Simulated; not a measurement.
# La3Os2O10, a composed functional: a self-consistent calculation at fixed positions

Program: an electronic-structure code (development build), plane waves with its own PAW datasets. The cell is strained, with displaced atoms. It was generated, and needn't be a real material.

## Input

Lengths are in Å, energies in eV and positions fractional. Keys for the starting density, mixing and convergence are left out.

```yaml
crystal:
  lattice:
    - [3.868359, 3.9162, -0.013488]
    - [3.872277, -3.920093, -0.032011]
    - [2.998326, -0.016083, -6.167453]
  atoms:
    - { symbol: La, position: [0.506986, 0.493663, 0.007467] }
    - { symbol: La, position: [0.241906, 0.75087, 0.509632] }
    - { symbol: La, position: [0.768186, 0.238778, 0.498265] }
    - { symbol: Os, position: [0.136775, 0.118979, 0.823665] }
    - { symbol: Os, position: [0.882252, 0.874308, 0.15855] }
    - { symbol: O, position: [0.850591, 0.864429, 0.891027] }
    - { symbol: O, position: [0.143424, 0.127258, 0.103702] }
    - { symbol: O, position: [0.380669, 0.91522, 0.778431] }
    - { symbol: O, position: [0.107151, 0.617283, 0.211849] }
    - { symbol: O, position: [0.61934, 0.098586, 0.20218] }
    - { symbol: O, position: [0.907541, 0.395178, 0.793328] }
    - { symbol: O, position: [0.404413, 0.39215, 0.71233] }
    - { symbol: O, position: [0.588537, 0.587032, 0.289691] }
    - { symbol: O, position: [0.181327, 0.18129, 0.510609] }
    - { symbol: O, position: [0.82824, 0.829386, 0.465272] }
kpoints:
  mp_grid: { grid: [4, 4, 3], shift: [0.0, 0.0, 0.0] }
magnetization:
  spin_polarized: false
scf:
  occupations: { method: fermi_dirac }
  lower_state_search: "off"
hamiltonian:
  pseudopotentials: { kind: paw }
  xc:
    exchange: { pbe: { weight: 1.0, kappa: 1.099, mu: 0.2519 } }
    correlation: lda
basis:
  ecutwfc: 420
```

## Result

- Free energy: -47918.1490 eV per cell, -3194.5433 eV per atom (its zero depends on the PAW datasets)
- Energy extrapolated to zero smearing: -47918.0749 eV per cell
- Valence electrons: 125
- k-points at the start of the run: 26
- Spin: not polarised

Electrons near each atom are the smooth valence density's integral over a sphere (radii in Å: La 1.40, Os 1.40, O 0.95). The spheres may overlap, only waves up to 11 Å⁻¹ are summed, and the values aren't ionic charges.

| Atom | Electrons |
|---|---|
| La 1 | 8.27 |
| La 2 | 8.28 |
| La 3 | 8.30 |
| Os 4 | 16.35 |
| Os 5 | 16.17 |
| O 6 | 5.85 |
| O 7 | 5.87 |
| O 8 | 5.87 |
| O 9 | 5.78 |
| O 10 | 5.77 |
| O 11 | 5.76 |
| O 12 | 5.87 |
| O 13 | 5.82 |
| O 14 | 5.79 |
| O 15 | 5.80 |

Long-wave Fourier components of the smooth valence density, as its integral over the cell times exp(-iG·r), in electrons:

| h k l | d, Å | Re | Im |
|---|---|---|---|
| 0 0 1 | 6.150 | 5.52 | 0.16 |
| 1 0 0 | 5.199 | 14.7 | -1.36 |
| 0 1 0 | 5.193 | 15.5 | -0.56 |
| 0 1 1 | 4.845 | 22.2 | 1.86 |
| 1 0 1 | 4.828 | 21.9 | 1.20 |
| 1 -1 0 | 3.918 | 26.5 | -2.38 |
| 1 1 1 | 3.835 | 20.8 | -1.65 |
| 1 1 0 | 3.471 | 6.71 | 0.90 |
| 1 0 -1 | 3.451 | -11.5 | 1.33 |
| 0 1 -1 | 3.441 | -10.3 | -0.35 |
| 1 -1 -1 | 3.312 | 13.3 | -1.16 |
| 1 -1 1 | 3.297 | 15.8 | -2.28 |
| 0 1 2 | 3.147 | 1.78 | -0.45 |
| 1 0 2 | 3.136 | 0.79 | 2.60 |

This state isn't known to be the ground state.
